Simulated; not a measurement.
# K2PtSe2, Hartree-Fock: a self-consistent calculation at fixed positions

Program: an electronic-structure code (development build), plane waves with its own PAW datasets. The cell is a known structure type with other elements put in, at an estimated volume. It was generated, and needn't be a real material.

## Input

Lengths are in Å, energies in eV and positions fractional. Keys for the starting density, mixing and convergence are left out.

```yaml
crystal:
  lattice:
    - [0.0, 0.0, 3.685247]
    - [4.809299, -3.633921, 1.842624]
    - [4.809299, 3.633921, -1.842624]
  atoms:
    - { symbol: K, position: [0.5, 0.692, 0.692] }
    - { symbol: K, position: [0.5, 0.308, 0.308] }
    - { symbol: Pt, position: [0.0, 0.0, 0.0] }
    - { symbol: Se, position: [0.716, 0.784, 0.216] }
    - { symbol: Se, position: [0.284, 0.216, 0.784] }
kpoints:
  mp_grid: { grid: [4, 2, 2], shift: [0, 0, 0] }
magnetization:
  spin_polarized: false
scf:
  occupations: { method: fermi_dirac }
hamiltonian:
  pseudopotentials: { kind: paw }
  xc: hf
basis:
  ecutwfc: 420
```

## Result

The hybrid ran on the mesh above. Its free energy and density were then corrected to a 6×3×3 mesh, by adding the change that a PBE run showed between the two meshes.

- Free energy: -26299.8024 eV per cell, -5259.9605 eV per atom (its zero depends on the PAW datasets)
- Valence electrons: 68
- k-points at the start of the run: 9
- Spin: not polarised

Electrons near each atom are the smooth valence density's integral over a sphere (radii in Å: K 1.40, Pt 1.40, Se 1.40). The spheres may overlap, only waves up to 11 Å⁻¹ are summed, and the values aren't ionic charges.

| Atom | Electrons |
|---|---|
| K 1 | 7.83 |
| K 2 | 7.83 |
| Pt 3 | 17.24 |
| Se 4 | 15.33 |
| Se 5 | 15.33 |

Long-wave Fourier components of the smooth valence density, as its integral over the cell times exp(-iG·r), in electrons:

| h k l | d, Å | Re | Im |
|---|---|---|---|
| 0 0 1 | 5.799 | 16.4 | 0.00 |
| 0 1 0 | 5.799 | 16.4 | 0.00 |
| 0 1 1 | 4.809 | 31.8 | 0.00 |
| 0 1 -1 | 3.634 | 2.00 | 0.00 |
| 1 0 -1 | 3.441 | -7.69 | 0.00 |
| 1 1 0 | 3.441 | -7.69 | 0.00 |
| 1 0 0 | 3.287 | -3.85 | 0.00 |
| 1 1 -1 | 3.287 | -3.85 | 0.00 |
| 0 1 2 | 2.933 | 23.8 | 0.00 |
| 0 2 1 | 2.933 | 23.8 | 0.00 |
| 0 0 2 | 2.899 | -16.1 | 0.00 |
| 0 2 0 | 2.899 | -16.1 | 0.00 |
| 1 0 -2 | 2.714 | 12.5 | 0.00 |
| 1 1 1 | 2.714 | 12.5 | 0.00 |

This state isn't known to be the ground state.
